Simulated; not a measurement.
# Na4Mg2Pb2, r2SCAN: a self-consistent calculation at fixed positions

Program: an electronic-structure code (development build), plane waves with its own PAW datasets. The cell is disordered. It was generated, and needn't be a real material.

## Input

Lengths are in Å, energies in eV and positions fractional. Keys for the starting density, mixing and convergence are left out.

```yaml
crystal:
  lattice:
    - [6.748106, 1.560185, -0.680086]
    - [1.318415, 6.211947, 1.319755]
    - [0.658082, 0.772738, 6.685927]
  atoms:
    - { symbol: Na, position: [0.48124, 0.067841, 0.364653] }
    - { symbol: Na, position: [0.836763, 0.199105, 0.052748] }
    - { symbol: Na, position: [0.041546, 0.107504, 0.596397] }
    - { symbol: Na, position: [0.106691, 0.668575, 0.416964] }
    - { symbol: Mg, position: [0.555203, 0.343128, 0.643017] }
    - { symbol: Mg, position: [0.314051, 0.907529, 0.026337] }
    - { symbol: Pb, position: [0.18587, 0.448387, 0.928479] }
    - { symbol: Pb, position: [0.73108, 0.593349, 0.258127] }
kpoints:
  mp_grid: { grid: [3, 3, 3], shift: [0.5, 0.0, 0.0] }
magnetization:
  spin_polarized: false
scf:
  occupations: { method: methfessel_paxton, width: 0.2012 }
  lower_state_search: "off"
hamiltonian:
  pseudopotentials: { kind: paw }
  xc: r2scan
basis:
  ecutwfc: 500
```

## Result

- Free energy: -33647.9108 eV per cell, -4205.9888 eV per atom (its zero depends on the PAW datasets)
- Energy extrapolated to zero smearing: -33647.9055 eV per cell
- Valence electrons: 84
- k-points at the start of the run: 14
- Spin: not polarised

Electrons near each atom are the smooth valence density's integral over a sphere (radii in Å: Na 1.40, Mg 1.40, Pb 1.40). The spheres may overlap, only waves up to 11 Å⁻¹ are summed, and the values aren't ionic charges.

| Atom | Electrons |
|---|---|
| Na 1 | 8.25 |
| Na 2 | 8.26 |
| Na 3 | 8.26 |
| Na 4 | 8.28 |
| Mg 5 | 8.76 |
| Mg 6 | 8.78 |
| Pb 7 | 11.99 |
| Pb 8 | 12.07 |

Long-wave Fourier components of the smooth valence density, as the integral over the cell of the density times exp(-iG·r), in electrons:

| h k l | d, Å | Re | Im |
|---|---|---|---|
| 1 0 0 | 6.355 | 1.75 | -5.42 |
| 0 0 1 | 6.335 | 2.08 | -9.48 |
| 0 1 0 | 5.591 | -6.05 | -8.63 |
| 1 1 0 | 5.437 | 1.87 | -3.00 |
| 0 1 1 | 5.186 | 12.4 | -2.19 |
| 1 0 -1 | 4.789 | -8.71 | -9.52 |
| 1 1 1 | 4.709 | -11.5 | 3.53 |
| 1 0 1 | 4.235 | 13.5 | -2.65 |
| 1 1 -1 | 3.716 | 6.92 | -18.8 |
| 0 1 -1 | 3.612 | -14.8 | 0.37 |
| 1 -1 -1 | 3.562 | 1.28 | 6.62 |
| 1 -1 0 | 3.543 | -10.1 | -7.57 |
| 2 1 0 | 3.426 | 16.6 | 6.12 |
| 0 1 2 | 3.293 | -3.77 | -12.1 |

This state isn't known to be the ground state.
